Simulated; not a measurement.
# Sc2Au2Si2Pd, HSE06: a self-consistent calculation at fixed positions

Program: an electronic-structure code (development build), plane waves with its own PAW datasets. The cell is a crystal's, with a point defect. It was generated, and needn't be a real material.

## Input

Lengths are in Å, energies in eV and positions fractional. Keys for the starting density, mixing and convergence are left out.

```yaml
crystal:
  lattice:
    - [4.296786, -0.090923, -0.006739]
    - [-2.227135, 3.924518, -0.002916]
    - [-0.010885, -0.011722, 7.057797]
  atoms:
    - { symbol: Sc, position: [0.03205, 0.991123, 0.479113] }
    - { symbol: Au, position: [0.67074, 0.391039, 0.274696] }
    - { symbol: Au, position: [0.661054, 0.359836, 0.804631] }
    - { symbol: Sc, position: [0.000896, 0.006995, 0.96294] }
    - { symbol: Si, position: [0.359645, 0.697674, 0.307857] }
    - { symbol: Si, position: [0.375179, 0.760123, 0.694291] }
    - { symbol: Pd, position: [0.294935, 0.656002, 0.996051] }
kpoints:
  mp_grid: { grid: [3, 3, 2], shift: [0, 0, 0] }
magnetization:
  spin_polarized: false
scf:
  occupations: { method: fermi_dirac }
hamiltonian:
  pseudopotentials: { kind: paw }
  xc: hse06
basis:
  ecutwfc: 420
```

## Result

The hybrid ran on the mesh above. Its free energy and density were then corrected to a 5×5×3 mesh, by adding the change that a PBE run showed between the two meshes.

- Free energy: -38827.3495 eV per cell, -5546.7642 eV per atom (its zero depends on the PAW datasets)
- Valence electrons: 86
- k-points at the start of the run: 10
- Spin: not polarised

Electrons near each atom are the smooth valence density's integral over a sphere (radii in Å: Sc 1.40, Au 1.40, Si 1.40, Pd 1.40). The spheres may overlap, only waves up to 11 Å⁻¹ are summed, and the values aren't ionic charges.

| Atom | Electrons |
|---|---|
| Sc 1 | 9.57 |
| Au 2 | 18.08 |
| Au 3 | 18.11 |
| Sc 4 | 9.74 |
| Si 5 | 3.85 |
| Si 6 | 3.77 |
| Pd 7 | 18.02 |

Long-wave Fourier components of the smooth valence density, as its integral over the cell times exp(-iG·r), in electrons:

| h k l | d, Å | Re | Im |
|---|---|---|---|
| 0 0 1 | 7.058 | 17.3 | 0.61 |
| 0 1 0 | 3.877 | -12.9 | -4.53 |
| 1 -1 0 | 3.824 | -3.45 | -15.5 |
| 1 0 0 | 3.692 | -5.42 | 6.72 |
| 0 0 2 | 3.529 | 1.08 | 18.3 |
| 0 1 -1 | 3.403 | -9.44 | 3.53 |
| 0 1 1 | 3.393 | -7.23 | 10.0 |
| 1 -1 -1 | 3.364 | -7.13 | 10.1 |
| 1 -1 1 | 3.361 | -9.66 | 7.59 |
| 1 0 -1 | 3.277 | -5.05 | -8.30 |
| 1 0 1 | 3.266 | -3.22 | -7.92 |
| 0 1 -2 | 2.614 | 10.5 | 23.0 |
| 0 1 2 | 2.605 | 23.6 | 16.8 |
| 1 -1 -2 | 2.595 | -0.71 | 21.8 |

This state isn't known to be the ground state.
